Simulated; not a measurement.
# Ni4Si2O8, PBE +U: a self-consistent calculation at fixed positions

Program: an electronic-structure code (development build), plane waves with its own PAW datasets. The cell is a known structure type with other elements put in, at an estimated volume. It was generated, and needn't be a real material.

## Input

Lengths are in Å, energies in eV and positions fractional. Keys for the starting density, mixing and convergence are left out.

```yaml
crystal:
  lattice:
    - [-2.81917153, 0.0, 4.74009462]
    - [2.81917153, 0.0, 4.74009462]
    - [2.81917153, 5.52167875, 0.0]
  atoms:
    - { symbol: Ni, position: [0.48166, 0.48166, 0.25] }
    - { symbol: Ni, position: [0.76834, 0.76834, 0.25] }
    - { symbol: Ni, position: [0.51834, 0.51834, 0.75] }
    - { symbol: Ni, position: [0.23166, 0.23166, 0.75] }
    - { symbol: Si, position: [0.125, 0.125, 0.25] }
    - { symbol: Si, position: [0.875, 0.875, 0.75] }
    - { symbol: O, position: [0.32268, 0.13702, 0.09838] }
    - { symbol: O, position: [0.13702, 0.32268, 0.40162] }
    - { symbol: O, position: [0.2646, 0.7757, 0.40162] }
    - { symbol: O, position: [0.7757, 0.2646, 0.09838] }
    - { symbol: O, position: [0.67732, 0.86298, 0.90162] }
    - { symbol: O, position: [0.86298, 0.67732, 0.59838] }
    - { symbol: O, position: [0.7354, 0.2243, 0.59838] }
    - { symbol: O, position: [0.2243, 0.7354, 0.90162] }
kpoints:
  mp_grid: { grid: [4, 4, 3], shift: [0.5, 0.5, 0.0] }
magnetization:
  spin_polarized: true
scf:
  occupations: { method: fermi_dirac }
hamiltonian:
  pseudopotentials: { kind: paw }
  xc: pbe
  hubbard:
    projectors: all-electron-ortho-atomic
    sites: [{ species: Ni, l: d, u: 5.85, j: 0.81 }]
basis:
  ecutwfc: 420
```

## Result

- Free energy: -29166.4690 eV per cell, -2083.3192 eV per atom (its zero depends on the PAW datasets)
- Energy extrapolated to zero smearing: -29166.4690 eV per cell
- Valence electrons: 128
- k-points at the start of the run: 24 (the crystal's symmetry wasn't imposed)
- Spin: collinear
- Total spin moment of the cell: about 0.0 μB

Electrons near each atom are the smooth valence density's integral over a sphere (radii in Å: Ni 1.38, Si 1.40, O 0.95). The spheres may overlap, only waves up to 11 Å⁻¹ are summed, and the values aren't ionic charges. The spin moments are the program's own, from other spheres that don't overlap.

| Atom | Electrons | Spin moment, μB |
|---|---|---|
| Ni 1 | 17.38 | -1.68 |
| Ni 2 | 17.38 | 1.68 |
| Ni 3 | 17.38 | 1.68 |
| Ni 4 | 17.38 | -1.68 |
| Si 5 | 7.67 | 0.00 |
| Si 6 | 7.67 | 0.00 |
| O 7 | 5.87 | 0.00 |
| O 8 | 5.87 | -0.01 |
| O 9 | 5.87 | 0.01 |
| O 10 | 5.87 | 0.00 |
| O 11 | 5.87 | 0.00 |
| O 12 | 5.87 | 0.01 |
| O 13 | 5.87 | -0.01 |
| O 14 | 5.87 | 0.00 |

Long-wave Fourier components of the smooth valence density, as its integral over the cell times exp(-iG·r), in electrons:

| h k l | d, Å | Re | Im |
|---|---|---|---|
| 0 1 0 | 4.438 | -21.1 | 0.00 |
| 0 1 1 | 4.438 | 21.1 | 0.00 |
| 1 0 0 | 4.438 | -21.2 | 0.00 |
| 1 0 -1 | 4.438 | -21.2 | 0.00 |
| 1 1 1 | 3.597 | 4.49 | 0.00 |
| 1 1 -1 | 3.597 | -4.49 | 0.00 |
| 0 1 2 | 2.931 | 7.18 | 0.00 |
| 0 1 -1 | 2.931 | -7.18 | 0.00 |
| 1 0 1 | 2.931 | 7.24 | 0.00 |
| 1 0 -2 | 2.931 | 7.24 | 0.00 |
| 0 0 2 | 2.761 | -41.6 | 0.00 |
| 1 2 0 | 2.675 | -37.9 | 0.00 |
| 1 2 1 | 2.675 | -37.9 | 0.00 |
| 2 1 0 | 2.675 | -38.0 | 0.00 |

This state isn't known to be the ground state.
